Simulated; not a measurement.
# Cu2, PBE: a self-consistent calculation at fixed positions

Program: an electronic-structure code (development build), plane waves with its own PAW datasets. The system is an isolated atom, molecule or cluster in a periodic box.

## Input

Lengths are in Å, energies in eV and positions fractional. Keys for the starting density, mixing and convergence are left out.

```yaml
crystal:
  lattice:
    - [6.168345, 0.0, 0.0]
    - [0.0, 9.896427, 0.0]
    - [0.0, 0.0, 8.963172]
  atoms:
    - { symbol: Cu, position: [0.113096, 0.73062, 0.00295] }
    - { symbol: Cu, position: [0.103016, 0.83918, 0.635965] }
kpoints:
  mp_grid: { grid: [1, 1, 1], shift: [0.0, 0.0, 0.0] }
magnetization:
  spin_polarized: false
scf:
  occupations: { method: fermi_dirac }
  lower_state_search: "off"
hamiltonian:
  pseudopotentials: { kind: paw }
  xc: pbe
basis:
  ecutwfc: 420
```

## Result

- Free energy: -13244.2521 eV per cell, -6622.1260 eV per atom (its zero depends on the PAW datasets)
- Energy extrapolated to zero smearing: -13244.2370 eV per cell
- Valence electrons: 38
- k-points at the start of the run: 1
- Spin: not polarised

Electrons near each atom are the smooth valence density's integral over a sphere (radii in Å: Cu 1.40). The spheres may overlap, only waves up to 11 Å⁻¹ are summed, and the values aren't ionic charges.

| Atom | Electrons |
|---|---|
| Cu 1 | 17.87 |
| Cu 2 | 17.87 |

Long-wave Fourier components of the smooth valence density, as its integral over the cell times exp(-iG·r), in electrons:

| h k l | d, Å | Re | Im |
|---|---|---|---|
| 0 1 0 | 9.896 | 7.56 | 33.9 |
| 0 0 1 | 8.963 | 6.34 | 13.6 |
| 0 1 1 | 6.643 | -19.5 | 15.0 |
| 0 1 -1 | 6.643 | 2.87 | 0.63 |
| 1 0 0 | 6.168 | 27.4 | -22.1 |
| 1 1 0 | 5.235 | 25.6 | 20.4 |
| 1 -1 0 | 5.235 | -14.2 | -28.6 |
| 1 0 1 | 5.081 | 11.6 | 5.70 |
| 1 0 -1 | 5.081 | -3.58 | -14.5 |
| 0 2 0 | 4.948 | -23.9 | 11.2 |
| 1 1 1 | 4.520 | -5.19 | 21.6 |
| 1 1 -1 | 4.520 | 3.34 | -1.66 |
| 1 -1 1 | 4.520 | 1.02 | -1.27 |
| 1 -1 -1 | 4.520 | -23.7 | 0.55 |

This state isn't known to be the ground state.
